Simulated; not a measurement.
# Am2Cl2O2, PBE +U: a self-consistent calculation at fixed positions

Program: an electronic-structure code (development build), plane waves with its own PAW datasets. The cell is a known structure type with other elements put in, at an estimated volume. It was generated, and needn't be a real material.

## Input

Lengths are in Å, energies in eV and positions fractional. Keys for the starting density, mixing and convergence are left out.

```yaml
crystal:
  lattice:
    - [4.02628029, 0.0, 0.0]
    - [0.0, 4.02628029, 0.0]
    - [0.0, 0.0, 6.72685332]
  atoms:
    - { symbol: Am, position: [0.25, 0.25, 0.17558], spin: 6.0 }
    - { symbol: Am, position: [0.75, 0.75, 0.82442], spin: 6.0 }
    - { symbol: Cl, position: [0.25, 0.25, 0.62991] }
    - { symbol: Cl, position: [0.75, 0.75, 0.37009] }
    - { symbol: O, position: [0.75, 0.25, 0.0] }
    - { symbol: O, position: [0.25, 0.75, 0.0] }
kpoints:
  mp_grid: { grid: [5, 5, 3], shift: [0.5, 0.5, 0.5] }
magnetization:
  spin_polarized: true
  magnetic_field: 133.58
scf:
  occupations: { method: fermi_dirac }
hamiltonian:
  pseudopotentials: { kind: paw }
  xc: pbe
  hubbard:
    projectors: all-electron-ortho-atomic
    sites: [{ species: Am, l: f, u_eff: 4.44 }]
basis:
  ecutwfc: 420
```

## Result

- Free energy: -34533.4340 eV per cell, -5755.5723 eV per atom (its zero depends on the PAW datasets)
- Energy extrapolated to zero smearing: -34533.4340 eV per cell
- Valence electrons: 60
- k-points at the start of the run: 12
- Spin: collinear
- Total spin moment of the cell: about 12.0 μB

Electrons near each atom are the smooth valence density's integral over a sphere (radii in Å: Am 1.40, Cl 1.28, O 0.95). The spheres may overlap, only waves up to 11 Å⁻¹ are summed, and the values aren't ionic charges. The spin moments are the program's own, from other spheres that don't overlap.

| Atom | Electrons | Spin moment, μB |
|---|---|---|
| Am 1 | 14.30 | 5.41 |
| Am 2 | 14.30 | 5.41 |
| Cl 3 | 6.26 | -0.01 |
| Cl 4 | 6.26 | -0.01 |
| O 5 | 5.75 | -0.04 |
| O 6 | 5.75 | -0.04 |

Long-wave Fourier components of the smooth valence density, as the integral over the cell of the density times exp(-iG·r), in electrons:

| h k l | d, Å | Re | Im |
|---|---|---|---|
| 0 0 1 | 6.727 | 16.1 | 0.00 |
| 0 1 1 | 3.455 | -11.5 | 0.00 |
| 0 1 -1 | 3.455 | 11.5 | 0.00 |
| 1 0 1 | 3.455 | -11.5 | 0.00 |
| 1 0 -1 | 3.455 | 11.5 | 0.00 |
| 0 0 2 | 3.363 | -2.19 | 0.00 |
| 1 1 0 | 2.847 | -14.0 | 0.00 |
| 1 -1 0 | 2.847 | 14.0 | 0.00 |
| 1 1 1 | 2.622 | 5.59 | 0.00 |
| 1 1 -1 | 2.622 | 5.59 | 0.00 |
| 1 -1 1 | 2.622 | -5.59 | 0.00 |
| 1 -1 -1 | 2.622 | -5.59 | 0.00 |
| 0 1 2 | 2.581 | -17.0 | 0.00 |
| 0 1 -2 | 2.581 | 17.0 | 0.00 |

This state isn't known to be the ground state. An open f shell has many self-consistent states, and a run often ends in a higher one.
